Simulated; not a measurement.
# FeF6Zn2, PBEsol +U: a self-consistent calculation at fixed positions

Program: an electronic-structure code (development build), plane waves with its own PAW datasets. The cell is a known structure type with other elements put in, at an estimated volume. It was generated, and needn't be a real material.

## Input

Lengths are in Å, energies in eV and positions fractional. Keys for the starting density, mixing and convergence are left out.

```yaml
crystal:
  lattice:
    - [0.0, 3.62612849, 3.62612849]
    - [3.62612849, 0.0, 3.62612849]
    - [3.62612849, 3.62612849, 0.0]
  atoms:
    - { symbol: Fe, position: [0.0, 0.0, 0.0] }
    - { symbol: F, position: [0.79, 0.21, 0.21] }
    - { symbol: F, position: [0.21, 0.79, 0.21] }
    - { symbol: F, position: [0.21, 0.79, 0.79] }
    - { symbol: F, position: [0.79, 0.21, 0.79] }
    - { symbol: F, position: [0.21, 0.21, 0.79] }
    - { symbol: F, position: [0.79, 0.79, 0.21] }
    - { symbol: Zn, position: [0.25, 0.25, 0.25] }
    - { symbol: Zn, position: [0.75, 0.75, 0.75] }
kpoints:
  mp_grid: { grid: [4, 4, 4], shift: [0.0, 0.0, 0.0] }
magnetization:
  spin_polarized: true
scf:
  occupations: { method: fermi_dirac, width: 0.0852 }
hamiltonian:
  pseudopotentials: { kind: paw }
  xc: pbesol
  hubbard:
    projectors: all-electron-ortho-atomic
    sites: [{ species: Fe, l: d, u: 1.94, j: 0.59 }]
basis:
  ecutwfc: 420
```

## Result

- Free energy: -15800.0539 eV per cell, -1755.5615 eV per atom (its zero depends on the PAW datasets)
- Energy extrapolated to zero smearing: -15800.0168 eV per cell
- Valence electrons: 82
- k-points at the start of the run: 8
- Spin: collinear
- Total spin moment of the cell: about 0.8 μB

Electrons near each atom are the smooth valence density's integral over a sphere (radii in Å: Fe 1.40, F 0.96, Zn 1.40). The spheres may overlap, only waves up to 11 Å⁻¹ are summed, and the values aren't ionic charges. The spin moments are the program's own, from other spheres that don't overlap.

| Atom | Electrons | Spin moment, μB |
|---|---|---|
| Fe 1 | 26.13 | 0.83 |
| F 2 | 6.99 | 0.02 |
| F 3 | 6.99 | 0.02 |
| F 4 | 6.99 | 0.02 |
| F 5 | 6.99 | 0.02 |
| F 6 | 6.99 | 0.02 |
| F 7 | 6.99 | 0.02 |
| Zn 8 | 10.73 | -0.11 |
| Zn 9 | 10.73 | -0.11 |

Eigenvalues of the Hubbard occupation matrices (spin up; spin down):

- Fe 1 3d: 0.38 0.38 0.93 0.93 0.93; 0.37 0.37 0.62 0.62 0.62

Long-wave Fourier components of the smooth valence density, as its integral over the cell times exp(-iG·r), in electrons:

| h k l | d, Å | Re | Im |
|---|---|---|---|
| 0 0 1 | 4.187 | 22.2 | 0.00 |
| 0 1 0 | 4.187 | 22.2 | 0.00 |
| 1 0 0 | 4.187 | 22.2 | 0.00 |
| 1 1 1 | 4.187 | 22.2 | 0.00 |
| 0 1 1 | 3.626 | 7.30 | 0.00 |
| 1 0 1 | 3.626 | 7.30 | 0.00 |
| 1 1 0 | 3.626 | 7.30 | 0.00 |
| 0 1 -1 | 2.564 | 18.1 | 0.00 |
| 1 0 -1 | 2.564 | 18.1 | 0.00 |
| 1 1 2 | 2.564 | 18.1 | 0.00 |
| 1 2 1 | 2.564 | 18.1 | 0.00 |
| 1 -1 0 | 2.564 | 18.1 | 0.00 |
| 2 1 1 | 2.564 | 18.1 | 0.00 |
| 0 1 2 | 2.187 | 7.49 | 0.00 |

This state isn't known to be the ground state.
